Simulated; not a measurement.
# Ir4As8, r2SCAN: a self-consistent calculation at fixed positions

Program: an electronic-structure code (development build), plane waves with its own PAW datasets. The cell is a slab in vacuum. It was generated, and needn't be a real material.

## Input

Lengths are in Å, energies in eV and positions fractional. Keys for the starting density, mixing and convergence are left out.

```yaml
crystal:
  lattice:
    - [6.047752, 0.0, 0.0]
    - [0.000944, 6.06204, 0.0]
    - [0.0, 0.0, 19.52080965]
  atoms:
    - { symbol: Ir, position: [0.973971, 0.99766, 0.58612956] }
    - { symbol: Ir, position: [0.435558, 0.512142, 0.56032187] }
    - { symbol: Ir, position: [0.639996, 0.997128, 0.41437418] }
    - { symbol: Ir, position: [0.162446, 0.501497, 0.43948003] }
    - { symbol: As, position: [0.072405, 0.369868, 0.55204224] }
    - { symbol: As, position: [0.343522, 0.862636, 0.59522518] }
    - { symbol: As, position: [0.527532, 0.627459, 0.44828981] }
    - { symbol: As, position: [0.256535, 0.127907, 0.40859627] }
    - { symbol: As, position: [0.798154, 0.62284, 0.60748661] }
    - { symbol: As, position: [0.60388, 0.112915, 0.54134674] }
    - { symbol: As, position: [0.795574, 0.375657, 0.39251339] }
    - { symbol: As, position: [0.004507, 0.871457, 0.46035504] }
kpoints:
  mp_grid: { grid: [3, 3, 1], shift: [0.5, 0.0, 0.0] }
magnetization:
  spin_polarized: false
scf:
  occupations: { method: fermi_dirac }
hamiltonian:
  pseudopotentials: { kind: paw }
  xc: r2scan
basis:
  ecutwfc: 500
efield:
  axis: 3
  dipole_correction: true
```

## Result

- Free energy: -86711.0021 eV per cell, -7225.9168 eV per atom (its zero depends on the PAW datasets)
- Energy extrapolated to zero smearing: -86710.9140 eV per cell
- Valence electrons: 188
- k-points at the start of the run: 5
- Spin: not polarised

Electrons near each atom are the smooth valence density's integral over a sphere (radii in Å: Ir 1.40, As 1.40). The spheres may overlap, only waves up to 11 Å⁻¹ are summed, and the values aren't ionic charges.

| Atom | Electrons |
|---|---|
| Ir 1 | 16.10 |
| Ir 2 | 16.28 |
| Ir 3 | 16.06 |
| Ir 4 | 16.24 |
| As 5 | 14.45 |
| As 6 | 14.35 |
| As 7 | 14.51 |
| As 8 | 14.20 |
| As 9 | 14.07 |
| As 10 | 14.15 |
| As 11 | 14.06 |
| As 12 | 14.25 |

Long-wave Fourier components of the smooth valence density, as its integral over the cell times exp(-iG·r), in electrons:

| h k l | d, Å | Re | Im |
|---|---|---|---|
| 0 0 1 | 19.521 | -164 | 0.50 |
| 0 0 2 | 9.760 | 104 | -0.60 |
| 0 0 3 | 6.507 | -28.9 | 0.15 |
| 0 1 0 | 6.062 | -0.19 | 2.98 |
| 1 0 0 | 6.048 | 0.69 | 0.67 |
| 0 1 1 | 5.789 | -11.4 | -2.37 |
| 0 1 -1 | 5.789 | 12.8 | -2.84 |
| 1 0 1 | 5.777 | 1.52 | 4.24 |
| 1 0 -1 | 5.777 | -1.56 | -1.14 |
| 0 1 2 | 5.150 | 13.7 | 1.33 |
| 0 1 -2 | 5.150 | -18.0 | 1.96 |
| 1 0 2 | 5.141 | -3.57 | -10.2 |
| 1 0 -2 | 5.141 | 0.60 | -2.79 |
| 0 0 4 | 4.880 | -34.2 | 0.63 |

This state isn't known to be the ground state.
